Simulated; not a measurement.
# NiF6PtAu5K, r2SCAN: a self-consistent calculation at fixed positions

Program: an electronic-structure code (development build), plane waves with its own PAW datasets. The cell is a stack of two films. It was generated, and needn't be a real material.

## Input

Lengths are in Å, energies in eV and positions fractional. Keys for the starting density, mixing and convergence are left out.

```yaml
crystal:
  lattice:
    - [5.434403, 0.004514, 0.02234]
    - [2.72111, 4.676128, -0.0013]
    - [0.040783, -0.026287, 9.977649]
  atoms:
    - { symbol: Ni, position: [0.543839, 0.962889, 0.036621] }
    - { symbol: F, position: [0.507384, 0.625599, 0.15102] }
    - { symbol: F, position: [0.909765, 0.880882, 0.157863] }
    - { symbol: F, position: [0.276887, 0.273932, 0.143905] }
    - { symbol: F, position: [0.948956, 0.536812, 0.354391] }
    - { symbol: F, position: [0.530025, 0.304985, 0.34251] }
    - { symbol: F, position: [0.166434, 0.914894, 0.368604] }
    - { symbol: Pt, position: [0.243428, 0.570837, 0.267723] }
    - { symbol: Au, position: [0.941649, 0.083916, 0.800239] }
    - { symbol: Au, position: [0.938895, 0.56398, 0.798527] }
    - { symbol: Au, position: [0.396624, 0.09208, 0.799638] }
    - { symbol: Au, position: [0.764781, 0.89195, 0.538558] }
    - { symbol: Au, position: [0.091415, 0.229708, 0.548873] }
    - { symbol: K, position: [0.405281, 0.584616, 0.533656] }
kpoints:
  mp_grid: { grid: [4, 4, 2], shift: [0.0, 0.5, 0.5] }
magnetization:
  spin_polarized: false
scf:
  occupations: { method: gaussian, width: 0.0203 }
  lower_state_search: "off"
hamiltonian:
  pseudopotentials: { kind: paw }
  xc: r2scan
basis:
  ecutwfc: 500
```

## Result

- Free energy: -90591.0807 eV per cell, -6470.7915 eV per atom (its zero depends on the PAW datasets)
- Energy extrapolated to zero smearing: -90591.0802 eV per cell
- Valence electrons: 182
- k-points at the start of the run: 16
- Spin: not polarised

Electrons near each atom are the smooth valence density's integral over a sphere (radii in Å: Ni 1.38, F 0.96, Pt 1.40, Au 1.40, K 1.40). The spheres may overlap, only waves up to 11 Å⁻¹ are summed, and the values aren't ionic charges.

| Atom | Electrons |
|---|---|
| Ni 1 | 17.22 |
| F 2 | 6.70 |
| F 3 | 6.70 |
| F 4 | 6.75 |
| F 5 | 6.74 |
| F 6 | 6.99 |
| F 7 | 6.74 |
| Pt 8 | 18.13 |
| Au 9 | 17.88 |
| Au 10 | 17.88 |
| Au 11 | 17.99 |
| Au 12 | 17.68 |
| Au 13 | 17.75 |
| K 14 | 8.05 |

Long-wave Fourier components of the smooth valence density, as its integral over the cell times exp(-iG·r), in electrons:

| h k l | d, Å | Re | Im |
|---|---|---|---|
| 0 0 1 | 9.977 | -11.8 | 9.42 |
| 0 0 2 | 4.989 | -16.0 | 4.40 |
| 1 1 0 | 4.702 | -31.7 | 14.9 |
| 1 0 0 | 4.695 | 11.6 | -9.46 |
| 0 1 0 | 4.674 | 19.1 | -1.36 |
| 1 0 1 | 4.264 | -38.9 | 23.4 |
| 1 1 1 | 4.260 | 6.83 | -20.6 |
| 1 1 -1 | 4.246 | -35.1 | 20.3 |
| 0 1 -1 | 4.241 | -5.57 | -22.0 |
| 1 0 -1 | 4.232 | -3.57 | -17.2 |
| 0 1 1 | 4.224 | 30.7 | 27.5 |
| 1 0 2 | 3.436 | -13.8 | 29.7 |
| 1 1 2 | 3.429 | -13.5 | -3.54 |
| 0 1 -2 | 3.420 | 16.5 | 11.8 |

This state isn't known to be the ground state.
